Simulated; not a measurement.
# NdNi2Si2, r2SCAN: a self-consistent calculation at fixed positions

Program: an electronic-structure code (development build), plane waves with its own PAW datasets. The cell is disordered. It was generated, and needn't be a real material.

## Input

Lengths are in Å, energies in eV and positions fractional. Keys for the starting density, mixing and convergence are left out.

```yaml
crystal:
  lattice:
    - [4.889181, 0.518517, 0.79973]
    - [0.483254, 3.765962, -0.444332]
    - [0.280061, -0.109271, 4.876225]
  atoms:
    - { symbol: Nd, position: [0.073683, 0.814521, 0.215504] }
    - { symbol: Ni, position: [0.903135, 0.567568, 0.722611] }
    - { symbol: Ni, position: [0.484285, 0.208196, 0.327003] }
    - { symbol: Si, position: [0.343413, 0.871925, 0.670488] }
    - { symbol: Si, position: [0.633593, 0.172308, 0.838714] }
kpoints:
  mp_grid: { grid: [4, 5, 4], shift: [0.5, 0.5, 0.0] }
magnetization:
  spin_polarized: false
scf:
  occupations: { method: fermi_dirac, width: 0.0229 }
  lower_state_search: standard
hamiltonian:
  pseudopotentials: { kind: paw }
  xc: r2scan
basis:
  ecutwfc: 500
```

## Result

- Free energy: -20311.7149 eV per cell, -4062.3430 eV per atom (its zero depends on the PAW datasets)
- Energy extrapolated to zero smearing: -20311.6979 eV per cell
- Valence electrons: 58
- k-points at the start of the run: 40
- Spin: not polarised

Electrons near each atom are the smooth valence density's integral over a sphere (radii in Å: Nd 1.40, Ni 1.38, Si 1.40). The spheres may overlap, only waves up to 11 Å⁻¹ are summed, and the values aren't ionic charges.

| Atom | Electrons |
|---|---|
| Nd 1 | 11.60 |
| Ni 2 | 17.74 |
| Ni 3 | 17.73 |
| Si 4 | 3.51 |
| Si 5 | 3.62 |

Long-wave Fourier components of the smooth valence density, as its integral over the cell times exp(-iG·r), in electrons:

| h k l | d, Å | Re | Im |
|---|---|---|---|
| 1 0 0 | 4.719 | 3.08 | 2.88 |
| 0 0 1 | 4.691 | -7.89 | -3.91 |
| 1 0 1 | 3.839 | -7.07 | 16.1 |
| 0 1 0 | 3.676 | -4.36 | -0.96 |
| 1 1 0 | 3.318 | -12.7 | 15.4 |
| 0 1 -1 | 3.192 | 12.3 | 23.0 |
| 1 0 -1 | 2.977 | 17.1 | -16.8 |
| 1 1 1 | 2.721 | 22.0 | -16.1 |
| 1 1 -1 | 2.697 | -11.3 | 8.61 |
| 0 1 1 | 2.666 | -10.2 | -10.5 |
| 1 -1 0 | 2.608 | -10.2 | -29.1 |
| 1 -1 1 | 2.593 | -3.27 | 1.09 |
| 2 0 0 | 2.360 | 18.1 | 9.87 |
| 2 0 1 | 2.356 | -17.9 | -13.1 |

This state isn't known to be the ground state.
